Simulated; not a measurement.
# IAs3O6K, a composed functional: a self-consistent calculation at fixed positions

Program: an electronic-structure code (development build), plane waves with its own PAW datasets. The cell is a crystal's, with a point defect. It was generated, and needn't be a real material.

## Input

Lengths are in Å, energies in eV and positions fractional. Keys for the starting density, mixing and convergence are left out.

```yaml
crystal:
  lattice:
    - [2.53406, 4.390661, -0.002163]
    - [-2.667558, 4.467736, 0.062864]
    - [-0.112902, 0.060847, 8.933544]
  atoms:
    - { symbol: I, position: [0.019733, 0.00695, 0.014408] }
    - { symbol: As, position: [0.349306, 0.309767, 0.225629] }
    - { symbol: As, position: [0.656606, 0.667754, 0.202561] }
    - { symbol: As, position: [0.640791, 0.7003, 0.796511] }
    - { symbol: O, position: [0.452802, 0.540377, 0.319938] }
    - { symbol: O, position: [0.482987, 0.013184, 0.320214] }
    - { symbol: O, position: [0.021969, 0.438329, 0.331301] }
    - { symbol: O, position: [0.960948, 0.530443, 0.667561] }
    - { symbol: O, position: [0.47677, 0.014483, 0.664154] }
    - { symbol: O, position: [0.520882, 0.511424, 0.682049] }
    - { symbol: K, position: [0.00595, 0.012559, 0.498877] }
kpoints:
  mp_grid: { grid: [4, 4, 2], shift: [0.0, 0.5, 0.0] }
magnetization:
  spin_polarized: false
scf:
  occupations: { method: fermi_dirac, width: 0.0173 }
  lower_state_search: "off"
hamiltonian:
  pseudopotentials: { kind: paw }
  xc: { exchange: { b88: 0.84, rpw86: 0.16 }, correlation: vwn5 }
basis:
  ecutwfc: 420
```

## Result

- Free energy: -27344.6309 eV per cell, -2485.8755 eV per atom (its zero depends on the PAW datasets)
- Energy extrapolated to zero smearing: -27344.6235 eV per cell
- Valence electrons: 107
- k-points at the start of the run: 16
- Spin: not polarised

Electrons near each atom are the smooth valence density's integral over a sphere (radii in Å: I 1.40, As 1.40, O 0.95, K 1.40). The spheres may overlap, only waves up to 11 Å⁻¹ are summed, and the values aren't ionic charges.

| Atom | Electrons |
|---|---|
| I 1 | 15.09 |
| As 2 | 16.25 |
| As 3 | 14.50 |
| As 4 | 15.07 |
| O 5 | 5.84 |
| O 6 | 5.99 |
| O 7 | 5.77 |
| O 8 | 5.43 |
| O 9 | 5.47 |
| O 10 | 5.53 |
| K 11 | 7.83 |

Long-wave Fourier components of the smooth valence density, as its integral over the cell times exp(-iG·r), in electrons:

| h k l | d, Å | Re | Im |
|---|---|---|---|
| 0 0 1 | 8.931 | 1.70 | -15.5 |
| 0 1 0 | 4.542 | -4.25 | 9.38 |
| 0 0 2 | 4.465 | -29.7 | -6.61 |
| 1 1 0 | 4.427 | -9.43 | -16.4 |
| 1 0 0 | 4.426 | -12.0 | 5.93 |
| 0 1 1 | 4.096 | -6.27 | 9.15 |
| 0 1 -1 | 4.003 | 20.2 | 0.17 |
| 1 0 -1 | 3.989 | 17.2 | -1.07 |
| 1 1 1 | 3.988 | 16.3 | -0.32 |
| 1 1 -1 | 3.946 | -2.03 | -8.39 |
| 1 0 1 | 3.943 | -7.27 | 7.82 |
| 0 1 2 | 3.231 | 29.7 | -7.07 |
| 1 0 -2 | 3.167 | 37.2 | -6.45 |
| 1 1 2 | 3.165 | 34.8 | 5.56 |

This state isn't known to be the ground state.
